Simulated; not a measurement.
# Ge2O7Cd2Li4, r2SCAN: a self-consistent calculation at fixed positions

Program: an electronic-structure code (development build), plane waves with its own PAW datasets. The cell is a crystal's, with a point defect. It was generated, and needn't be a real material.

## Input

Lengths are in Å, energies in eV and positions fractional. Keys for the starting density, mixing and convergence are left out.

```yaml
crystal:
  lattice:
    - [6.360741, 0.035063, 0.082194]
    - [0.028884, 5.333899, -0.018089]
    - [0.063502, -0.016965, 4.989387]
  atoms:
    - { symbol: Ge, position: [0.499292, 0.189334, 0.999726] }
    - { symbol: Ge, position: [0.003881, 0.81101, 0.501788] }
    - { symbol: O, position: [0.502498, 0.187265, 0.377801] }
    - { symbol: O, position: [0.28735, 0.339189, 0.895366] }
    - { symbol: O, position: [0.215756, 0.660692, 0.39799] }
    - { symbol: O, position: [0.712463, 0.345317, 0.899094] }
    - { symbol: O, position: [0.784013, 0.662371, 0.394682] }
    - { symbol: Cd, position: [0.998892, 0.178709, 0.999814] }
    - { symbol: Cd, position: [0.497353, 0.823458, 0.491554] }
    - { symbol: Li, position: [0.255485, 0.335793, 0.507905] }
    - { symbol: Li, position: [0.233476, 0.665838, 0.010438] }
    - { symbol: Li, position: [0.744256, 0.326955, 0.506494] }
    - { symbol: Li, position: [0.758393, 0.6713, 0.009042] }
    - { symbol: O, position: [0.997636, 0.155767, 0.438896] }
    - { symbol: O, position: [0.502435, 0.844149, 0.943289] }
kpoints:
  mp_grid: { grid: [3, 4, 4], shift: [0.0, 0.0, 0.0] }
magnetization:
  spin_polarized: false
scf:
  occupations: { method: fermi_dirac }
  lower_state_search: "off"
hamiltonian:
  pseudopotentials: { kind: paw }
  xc: r2scan
basis:
  ecutwfc: 500
```

## Result

- Free energy: -29949.0988 eV per cell, -1996.6066 eV per atom (its zero depends on the PAW datasets)
- Energy extrapolated to zero smearing: -29949.0988 eV per cell
- Valence electrons: 122
- k-points at the start of the run: 26
- Spin: not polarised

Electrons near each atom are the smooth valence density's integral over a sphere (radii in Å: Ge 1.40, O 0.95, Cd 1.40, Li 1.40). The spheres may overlap, only waves up to 11 Å⁻¹ are summed, and the values aren't ionic charges.

| Atom | Electrons |
|---|---|
| Ge 1 | 15.13 |
| Ge 2 | 14.81 |
| O 3 | 5.79 |
| O 4 | 5.91 |
| O 5 | 5.94 |
| O 6 | 5.90 |
| O 7 | 5.87 |
| Cd 8 | 18.92 |
| Cd 9 | 19.13 |
| Li 10 | 4.20 |
| Li 11 | 3.62 |
| Li 12 | 4.24 |
| Li 13 | 3.79 |
| O 14 | 5.73 |
| O 15 | 5.72 |

Long-wave Fourier components of the smooth valence density, as its integral over the cell times exp(-iG·r), in electrons:

| h k l | d, Å | Re | Im |
|---|---|---|---|
| 1 0 0 | 6.359 | -5.65 | -0.23 |
| 0 1 0 | 5.334 | 15.8 | -5.05 |
| 0 0 1 | 4.988 | -3.99 | -4.71 |
| 1 1 0 | 4.109 | -1.50 | -7.53 |
| 1 -1 0 | 4.064 | -2.45 | 7.43 |
| 1 0 1 | 3.975 | 0.60 | -1.16 |
| 1 0 -1 | 3.877 | 0.10 | 2.48 |
| 0 1 -1 | 3.656 | -6.52 | -39.7 |
| 0 1 1 | 3.631 | 3.13 | -43.0 |
| 1 1 1 | 3.189 | 4.33 | -2.02 |
| 1 -1 1 | 3.185 | 1.80 | 4.43 |
| 2 0 0 | 3.179 | 36.9 | -0.10 |
| 1 1 -1 | 3.154 | 0.31 | -4.18 |
| 1 -1 -1 | 3.118 | 5.53 | 1.52 |

This state isn't known to be the ground state.
